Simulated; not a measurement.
# Yb4Mg4Pd3Bi, a composed functional: a self-consistent calculation at fixed positions

Program: an electronic-structure code (development build), plane waves with its own PAW datasets. The cell is a crystal's, with a point defect. It was generated, and needn't be a real material.

## Input

Lengths are in Å, energies in eV and positions fractional. Keys for the starting density, mixing and convergence are left out.

```yaml
crystal:
  lattice:
    - [7.221918, 0.03402, 0.03414]
    - [0.01979, 4.327307, -0.02177]
    - [0.039808, -0.043638, 8.865879]
  atoms:
    - { symbol: Yb, position: [0.025437, 0.248581, 0.679447] }
    - { symbol: Yb, position: [0.471561, 0.687194, 0.17131] }
    - { symbol: Yb, position: [0.516938, 0.239525, 0.816858] }
    - { symbol: Yb, position: [0.965214, 0.775902, 0.301725] }
    - { symbol: Mg, position: [0.137551, 0.228182, 0.052556] }
    - { symbol: Mg, position: [0.364692, 0.745294, 0.556256] }
    - { symbol: Mg, position: [0.634458, 0.274905, 0.460389] }
    - { symbol: Mg, position: [0.841135, 0.756642, 0.941616] }
    - { symbol: Pd, position: [0.292508, 0.256731, 0.380818] }
    - { symbol: Pd, position: [0.233354, 0.758423, 0.848333] }
    - { symbol: Pd, position: [0.746847, 0.198521, 0.134277] }
    - { symbol: Bi, position: [0.735324, 0.73002, 0.628734] }
kpoints:
  mp_grid: { grid: [3, 4, 2], shift: [0.5, 0.0, 0.0] }
magnetization:
  spin_polarized: false
scf:
  occupations: { method: fermi_dirac }
  lower_state_search: "off"
hamiltonian:
  pseudopotentials: { kind: paw }
  xc: { exchange: { slater: 0.31, rpbe: 0.69 }, correlation: pbe }
basis:
  ecutwfc: 420
```

## Result

- Free energy: -95534.9862 eV per cell, -7961.2488 eV per atom (its zero depends on the PAW datasets)
- Energy extrapolated to zero smearing: -95534.7137 eV per cell
- Valence electrons: 205
- k-points at the start of the run: 14
- Spin: not polarised

Electrons near each atom are the smooth valence density's integral over a sphere (radii in Å: Yb 1.40, Mg 1.40, Pd 1.40, Bi 1.40). The spheres may overlap, only waves up to 11 Å⁻¹ are summed, and the values aren't ionic charges.

| Atom | Electrons |
|---|---|
| Yb 1 | 22.04 |
| Yb 2 | 22.00 |
| Yb 3 | 22.05 |
| Yb 4 | 21.98 |
| Mg 5 | 8.94 |
| Mg 6 | 9.11 |
| Mg 7 | 9.19 |
| Mg 8 | 9.02 |
| Pd 9 | 17.26 |
| Pd 10 | 17.26 |
| Pd 11 | 17.27 |
| Bi 12 | 13.23 |

Long-wave Fourier components of the smooth valence density, as its integral over the cell times exp(-iG·r), in electrons:

| h k l | d, Å | Re | Im |
|---|---|---|---|
| 0 0 1 | 8.865 | 2.01 | 0.51 |
| 1 0 0 | 7.221 | -5.77 | -2.45 |
| 1 0 1 | 5.625 | -1.67 | 5.06 |
| 1 0 -1 | 5.574 | -14.8 | 2.42 |
| 0 0 2 | 4.433 | -31.8 | -3.11 |
| 0 1 0 | 4.327 | 0.50 | -4.72 |
| 0 1 -1 | 3.904 | -15.3 | 3.84 |
| 0 1 1 | 3.873 | 22.3 | 6.88 |
| 1 0 2 | 3.793 | 20.1 | -0.74 |
| 1 0 -2 | 3.762 | -31.1 | 3.66 |
| 1 1 0 | 3.727 | 11.8 | 8.30 |
| 1 -1 0 | 3.696 | 9.89 | -0.94 |
| 2 0 0 | 3.611 | 15.0 | 5.69 |
| 1 1 -1 | 3.441 | 5.44 | 9.05 |

This state isn't known to be the ground state.
